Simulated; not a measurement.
# Pr4Sn4Te4, PBE: a self-consistent calculation at fixed positions

Program: an electronic-structure code (development build), plane waves with its own PAW datasets. The cell is a known structure type with other elements put in, then strained and with its atoms displaced. It was generated, and needn't be a real material.

## Input

Lengths are in Å, energies in eV and positions fractional. Keys for the starting density, mixing and convergence are left out.

```yaml
crystal:
  lattice:
    - [8.086542, -0.031209, 0.020877]
    - [-0.016638, 4.213705, -0.003916]
    - [0.027385, -0.009635, 10.42286]
  atoms:
    - { symbol: Pr, position: [0.248202, 0.207371, 0.349929] }
    - { symbol: Pr, position: [0.271671, 0.748389, 0.868707] }
    - { symbol: Pr, position: [0.739361, 0.194097, 0.122476] }
    - { symbol: Pr, position: [0.730476, 0.75829, 0.655945] }
    - { symbol: Sn, position: [0.105465, 0.251704, 0.023885] }
    - { symbol: Sn, position: [0.407291, 0.753686, 0.519831] }
    - { symbol: Sn, position: [0.576886, 0.225727, 0.491687] }
    - { symbol: Sn, position: [0.912599, 0.766064, 0.956366] }
    - { symbol: Te, position: [0.09146, 0.245963, 0.656958] }
    - { symbol: Te, position: [0.393819, 0.759526, 0.13271] }
    - { symbol: Te, position: [0.594759, 0.291062, 0.839476] }
    - { symbol: Te, position: [0.916123, 0.828938, 0.33978] }
kpoints:
  mp_grid: { grid: [3, 4, 2], shift: [0.0, 0.5, 0.0] }
magnetization:
  spin_polarized: false
scf:
  occupations: { method: fermi_dirac }
  lower_state_search: "off"
hamiltonian:
  pseudopotentials: { kind: paw }
  xc: pbe
basis:
  ecutwfc: 420
```

## Result

- Free energy: -79759.7353 eV per cell, -6646.6446 eV per atom (its zero depends on the PAW datasets)
- Energy extrapolated to zero smearing: -79758.8760 eV per cell
- Valence electrons: 172
- k-points at the start of the run: 12
- Spin: not polarised

Electrons near each atom are the smooth valence density's integral over a sphere (radii in Å: Pr 1.40, Sn 1.40, Te 1.40). The spheres may overlap, only waves up to 11 Å⁻¹ are summed, and the values aren't ionic charges.

| Atom | Electrons |
|---|---|
| Pr 1 | 10.45 |
| Pr 2 | 10.50 |
| Pr 3 | 10.44 |
| Pr 4 | 10.51 |
| Sn 5 | 12.50 |
| Sn 6 | 12.64 |
| Sn 7 | 12.64 |
| Sn 8 | 12.50 |
| Te 9 | 14.06 |
| Te 10 | 14.19 |
| Te 11 | 14.21 |
| Te 12 | 14.11 |

Long-wave Fourier components of the smooth valence density, as its integral over the cell times exp(-iG·r), in electrons:

| h k l | d, Å | Re | Im |
|---|---|---|---|
| 0 0 1 | 10.423 | 4.26 | 4.73 |
| 1 0 0 | 8.086 | -3.16 | -3.77 |
| 1 0 1 | 6.405 | 8.40 | -3.83 |
| 1 0 -1 | 6.373 | 17.7 | 2.46 |
| 0 0 2 | 5.211 | 18.5 | -0.25 |
| 1 0 2 | 4.391 | -4.62 | 0.27 |
| 1 0 -2 | 4.370 | -5.38 | -8.59 |
| 0 1 0 | 4.214 | 11.8 | -0.14 |
| 2 0 0 | 4.043 | 3.74 | -0.84 |
| 0 1 -1 | 3.909 | -11.9 | 12.8 |
| 0 1 1 | 3.904 | 2.70 | -7.84 |
| 2 0 1 | 3.776 | 21.9 | 3.73 |
| 2 0 -1 | 3.763 | -33.9 | 0.54 |
| 1 -1 0 | 3.749 | 5.21 | 3.93 |

This state isn't known to be the ground state.
